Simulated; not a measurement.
# Sm2Pd2Sc2O6, PBE: a self-consistent calculation at fixed positions

Program: an electronic-structure code (development build), plane waves with its own PAW datasets. The cell is a known structure type with other elements put in, then strained and with its atoms displaced. It was generated, and needn't be a real material.

## Input

Lengths are in Å, energies in eV and positions fractional. Keys for the starting density, mixing and convergence are left out.

```yaml
crystal:
  lattice:
    - [-0.010994, 3.680357, 0.020074]
    - [6.206375, -1.858513, 0.026763]
    - [1.721339, -0.041492, -6.505388]
  atoms:
    - { symbol: Sm, position: [0.6239, 0.323335, 0.911431] }
    - { symbol: Sm, position: [0.33823, 0.693049, 0.063449] }
    - { symbol: Pd, position: [0.028837, 0.018808, 0.20031] }
    - { symbol: Pd, position: [0.94651, 0.966705, 0.769481] }
    - { symbol: Sc, position: [0.366423, 0.72672, 0.538514] }
    - { symbol: Sc, position: [0.645517, 0.33936, 0.443607] }
    - { symbol: O, position: [0.79796, 0.653211, 0.83399] }
    - { symbol: O, position: [0.163241, 0.341399, 0.138053] }
    - { symbol: O, position: [0.454917, 0.977982, 0.812783] }
    - { symbol: O, position: [0.527917, 0.00549, 0.17579] }
    - { symbol: O, position: [0.124023, 0.308672, 0.699443] }
    - { symbol: O, position: [0.809823, 0.740001, 0.242498] }
kpoints:
  mp_grid: { grid: [5, 3, 3], shift: [0.0, 0.5, 0.0] }
magnetization:
  spin_polarized: false
scf:
  occupations: { method: fermi_dirac }
  lower_state_search: "off"
hamiltonian:
  pseudopotentials: { kind: paw }
  xc: pbe
basis:
  ecutwfc: 420
```

## Result

- Free energy: -38103.8252 eV per cell, -3175.3188 eV per atom (its zero depends on the PAW datasets)
- Energy extrapolated to zero smearing: -38103.2053 eV per cell
- Valence electrons: 126
- k-points at the start of the run: 23
- Spin: not polarised

Electrons near each atom are the smooth valence density's integral over a sphere (radii in Å: Sm 1.40, Pd 1.40, Sc 1.40, O 0.95). The spheres may overlap, only waves up to 11 Å⁻¹ are summed, and the values aren't ionic charges.

| Atom | Electrons |
|---|---|
| Sm 1 | 14.27 |
| Sm 2 | 14.40 |
| Pd 3 | 18.99 |
| Pd 4 | 18.40 |
| Sc 5 | 9.43 |
| Sc 6 | 9.41 |
| O 7 | 5.84 |
| O 8 | 5.77 |
| O 9 | 5.91 |
| O 10 | 5.93 |
| O 11 | 5.66 |
| O 12 | 5.93 |

Long-wave Fourier components of the smooth valence density, as its integral over the cell times exp(-iG·r), in electrons:

| h k l | d, Å | Re | Im |
|---|---|---|---|
| 0 0 1 | 6.515 | 22.8 | 2.04 |
| 0 1 0 | 6.004 | 17.0 | 4.14 |
| 0 1 1 | 5.095 | 8.04 | -0.36 |
| 0 1 -1 | 3.950 | 2.04 | 2.17 |
| 1 -1 0 | 3.522 | 11.4 | 0.97 |
| 1 0 0 | 3.516 | 3.19 | 1.83 |
| 0 0 2 | 3.258 | -17.3 | -5.42 |
| 0 1 2 | 3.221 | -22.4 | -6.67 |
| 1 -1 -1 | 3.213 | -1.26 | 0.30 |
| 1 0 1 | 3.178 | -6.66 | -1.79 |
| 0 2 1 | 3.030 | -4.00 | -2.94 |
| 1 0 -1 | 3.016 | 7.39 | -0.85 |
| 0 2 0 | 3.002 | -0.88 | 10.3 |
| 1 -1 1 | 2.995 | 5.42 | -1.09 |

This state isn't known to be the ground state.
